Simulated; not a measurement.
# SnIn7Ru4, PBE: a self-consistent calculation at fixed positions

Program: an electronic-structure code (development build), plane waves with its own PAW datasets. The cell is a crystal's, with a point defect. It was generated, and needn't be a real material.

## Input

Lengths are in Å, energies in eV and positions fractional. Keys for the starting density, mixing and convergence are left out.

```yaml
crystal:
  lattice:
    - [5.987883, 0.011518, -0.000933]
    - [0.011518, 5.982492, 0.018743]
    - [-0.000933, 0.018743, 5.994192]
  atoms:
    - { symbol: Sn, position: [0.405226, 0.405007, 0.405222] }
    - { symbol: In, position: [0.118229, 0.610965, 0.915794] }
    - { symbol: In, position: [0.87536, 0.118929, 0.598466] }
    - { symbol: In, position: [0.620576, 0.899251, 0.094566] }
    - { symbol: In, position: [0.63816, 0.617364, 0.65119] }
    - { symbol: In, position: [0.873953, 0.376419, 0.103193] }
    - { symbol: In, position: [0.124809, 0.918926, 0.362441] }
    - { symbol: In, position: [0.385212, 0.111285, 0.893588] }
    - { symbol: Ru, position: [0.975783, 0.996519, 0.009473] }
    - { symbol: Ru, position: [0.505586, 0.017233, 0.501417] }
    - { symbol: Ru, position: [0.476604, 0.514052, 0.980112] }
    - { symbol: Ru, position: [0.020623, 0.495249, 0.536239] }
kpoints:
  mp_grid: { grid: [3, 3, 3], shift: [0.5, 0.5, 0.5] }
magnetization:
  spin_polarized: false
scf:
  occupations: { method: fermi_dirac }
  lower_state_search: "off"
hamiltonian:
  pseudopotentials: { kind: paw }
  xc: pbe
basis:
  ecutwfc: 420
```

## Result

- Free energy: -68705.9778 eV per cell, -5725.4982 eV per atom (its zero depends on the PAW datasets)
- Energy extrapolated to zero smearing: -68705.8427 eV per cell
- Valence electrons: 169
- k-points at the start of the run: 14
- Spin: not polarised

Electrons near each atom are the smooth valence density's integral over a sphere (radii in Å: Sn 1.40, In 1.40, Ru 1.40). The spheres may overlap, only waves up to 11 Å⁻¹ are summed, and the values aren't ionic charges.

| Atom | Electrons |
|---|---|
| Sn 1 | 12.66 |
| In 2 | 12.21 |
| In 3 | 12.02 |
| In 4 | 12.18 |
| In 5 | 12.09 |
| In 6 | 11.89 |
| In 7 | 11.96 |
| In 8 | 11.97 |
| Ru 9 | 15.87 |
| Ru 10 | 15.65 |
| Ru 11 | 15.86 |
| Ru 12 | 15.52 |

Long-wave Fourier components of the smooth valence density, as its integral over the cell times exp(-iG·r), in electrons:

| h k l | d, Å | Re | Im |
|---|---|---|---|
| 0 0 1 | 5.994 | 3.96 | 4.07 |
| 1 0 0 | 5.988 | -1.87 | 1.20 |
| 0 1 0 | 5.982 | 0.74 | -3.01 |
| 0 1 1 | 4.248 | -1.09 | -1.40 |
| 1 1 0 | 4.240 | 1.94 | 4.53 |
| 1 0 -1 | 4.237 | 3.84 | 3.12 |
| 1 0 1 | 4.236 | -1.30 | -1.21 |
| 1 -1 0 | 4.224 | 0.30 | 4.87 |
| 0 1 -1 | 4.221 | 1.60 | 13.8 |
| 1 1 1 | 3.469 | 14.7 | -6.09 |
| 1 -1 -1 | 3.460 | 13.7 | 3.59 |
| 1 1 -1 | 3.455 | 12.9 | 6.61 |
| 1 -1 1 | 3.445 | 11.2 | 1.85 |
| 0 0 2 | 2.997 | 49.8 | -2.89 |

This state isn't known to be the ground state.
